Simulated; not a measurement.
# PdHf2, LDA: a self-consistent calculation at fixed positions

Program: an electronic-structure code (development build), plane waves with its own PAW datasets. The cell is strained, with displaced atoms. It was generated, and needn't be a real material.

## Input

Lengths are in Å, energies in eV and positions fractional. Keys for the starting density, mixing and convergence are left out.

```yaml
crystal:
  lattice:
    - [0.035631, 3.191679, 0.023029]
    - [3.16469, 0.035631, 0.049821]
    - [1.515406, 1.574479, -5.375697]
  atoms:
    - { symbol: Pd, position: [0.99376, 0.022028, 0.997395], spin: 1, spin_axis: [1.0, 0.0, 0.0] }
    - { symbol: Hf, position: [0.31093, 0.308822, 0.352068] }
    - { symbol: Hf, position: [0.659165, 0.638077, 0.666711] }
kpoints:
  mp_grid: { grid: [6, 6, 4], shift: [0.0, 0.5, 0.5] }
magnetization:
  noncollinear: true
  spin_orbit: false
  spin_spiral: { q: [0.125, 0.0, 0.0] }
scf:
  occupations: { method: cold, width: 0.0777 }
hamiltonian:
  pseudopotentials: { kind: paw }
  xc: lda
basis:
  ecutwfc: 420
```

## Result

- Free energy: -37799.3684 eV per cell, -12599.7895 eV per atom (its zero depends on the PAW datasets)
- Energy extrapolated to zero smearing: -37799.3686 eV per cell
- Valence electrons: 70
- k-points at the start of the run: 72
- Spin: spinor wavefunctions, with every site's spin moment under 0.01 μB

Electrons near each atom are the smooth valence density's integral over a sphere (radii in Å: Pd 1.40, Hf 1.40). The spheres may overlap, only waves up to 11 Å⁻¹ are summed, and the values aren't ionic charges.

| Atom | Electrons |
|---|---|
| Pd 1 | 17.39 |
| Hf 2 | 24.26 |
| Hf 3 | 24.29 |

Long-wave Fourier components of the smooth valence density, as its integral over the cell times exp(-iG·r), in electrons:

| h k l | d, Å | Re | Im |
|---|---|---|---|
| 0 0 1 | 5.410 | -9.28 | 1.73 |
| 1 0 0 | 3.072 | -4.27 | -1.05 |
| 0 1 0 | 3.062 | -6.04 | -4.64 |
| 1 0 1 | 3.049 | -5.41 | 0.05 |
| 0 1 1 | 3.011 | -3.53 | -3.08 |
| 0 0 2 | 2.705 | -1.95 | 1.85 |
| 0 1 -1 | 2.416 | 38.0 | 5.13 |
| 1 0 -1 | 2.406 | 38.2 | 4.66 |
| 1 0 2 | 2.373 | 38.1 | -0.03 |
| 0 1 2 | 2.342 | 37.4 | 0.42 |
| 1 1 1 | 2.272 | 35.9 | 4.83 |
| 1 -1 0 | 2.222 | 35.4 | -0.47 |
| 1 1 0 | 2.119 | -5.23 | -4.31 |
| 1 1 2 | 2.071 | -6.45 | -2.55 |

This state isn't known to be the ground state.
